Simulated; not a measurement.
# La2Ge4Si2Y, r2SCAN: a self-consistent calculation at fixed positions

Program: an electronic-structure code (development build), plane waves with its own PAW datasets. The cell is a known structure type with other elements put in, at an estimated volume. It was generated, and needn't be a real material.

## Input

Lengths are in Å, energies in eV and positions fractional. Keys for the starting density, mixing and convergence are left out.

```yaml
crystal:
  lattice:
    - [4.262248, 0.0, 0.0]
    - [2.131124, -10.828528, 0.0]
    - [0.0, 0.0, -4.492723]
  atoms:
    - { symbol: La, position: [0.16537, 0.66926, 0.0] }
    - { symbol: La, position: [0.83463, 0.33074, 0.0] }
    - { symbol: Ge, position: [0.05651, 0.88698, 0.5] }
    - { symbol: Ge, position: [0.94349, 0.11302, 0.5] }
    - { symbol: Ge, position: [0.4433, 0.1134, 0.0] }
    - { symbol: Ge, position: [0.5567, 0.8866, 0.0] }
    - { symbol: Si, position: [0.28647, 0.42706, 0.5] }
    - { symbol: Si, position: [0.71353, 0.57294, 0.5] }
    - { symbol: "Y", position: [0.0, 0.0, 0.0] }
kpoints:
  mp_grid: { grid: [4, 2, 4], shift: [0.5, 0.0, 0.5] }
magnetization:
  spin_polarized: false
scf:
  occupations: { method: fermi_dirac }
  lower_state_search: "off"
hamiltonian:
  pseudopotentials: { kind: paw }
  xc: r2scan
basis:
  ecutwfc: 500
```

## Result

- Free energy: -34878.3128 eV per cell, -3875.3681 eV per atom (its zero depends on the PAW datasets)
- Energy extrapolated to zero smearing: -34878.2280 eV per cell
- Valence electrons: 97
- k-points at the start of the run: 8
- Spin: not polarised

Electrons near each atom are the smooth valence density's integral over a sphere (radii in Å: La 1.40, Ge 1.40, Si 1.40, Y 1.40). The spheres may overlap, only waves up to 11 Å⁻¹ are summed, and the values aren't ionic charges.

| Atom | Electrons |
|---|---|
| La 1 | 8.18 |
| La 2 | 8.18 |
| Ge 3 | 13.12 |
| Ge 4 | 13.12 |
| Ge 5 | 13.24 |
| Ge 6 | 13.24 |
| Si 7 | 3.08 |
| Si 8 | 3.08 |
| Y 9 | 9.98 |

Long-wave Fourier components of the smooth valence density, as its integral over the cell times exp(-iG·r), in electrons:

| h k l | d, Å | Re | Im |
|---|---|---|---|
| 0 1 0 | 10.829 | 35.0 | 0.00 |
| 0 2 0 | 5.414 | 11.0 | 0.00 |
| 0 0 1 | 4.493 | 16.5 | 0.00 |
| 1 0 0 | 4.182 | 12.7 | 0.00 |
| 1 1 0 | 4.182 | 12.7 | 0.00 |
| 0 1 1 | 4.150 | 5.05 | 0.00 |
| 0 1 -1 | 4.150 | 5.05 | 0.00 |
| 1 2 0 | 3.670 | -1.62 | 0.00 |
| 1 -1 0 | 3.670 | -1.63 | 0.00 |
| 0 3 0 | 3.610 | -6.54 | 0.00 |
| 0 2 1 | 3.457 | -0.84 | 0.00 |
| 0 2 -1 | 3.457 | -0.84 | 0.00 |
| 1 0 1 | 3.061 | -26.6 | 0.00 |
| 1 0 -1 | 3.061 | -26.6 | 0.00 |

This state isn't known to be the ground state.
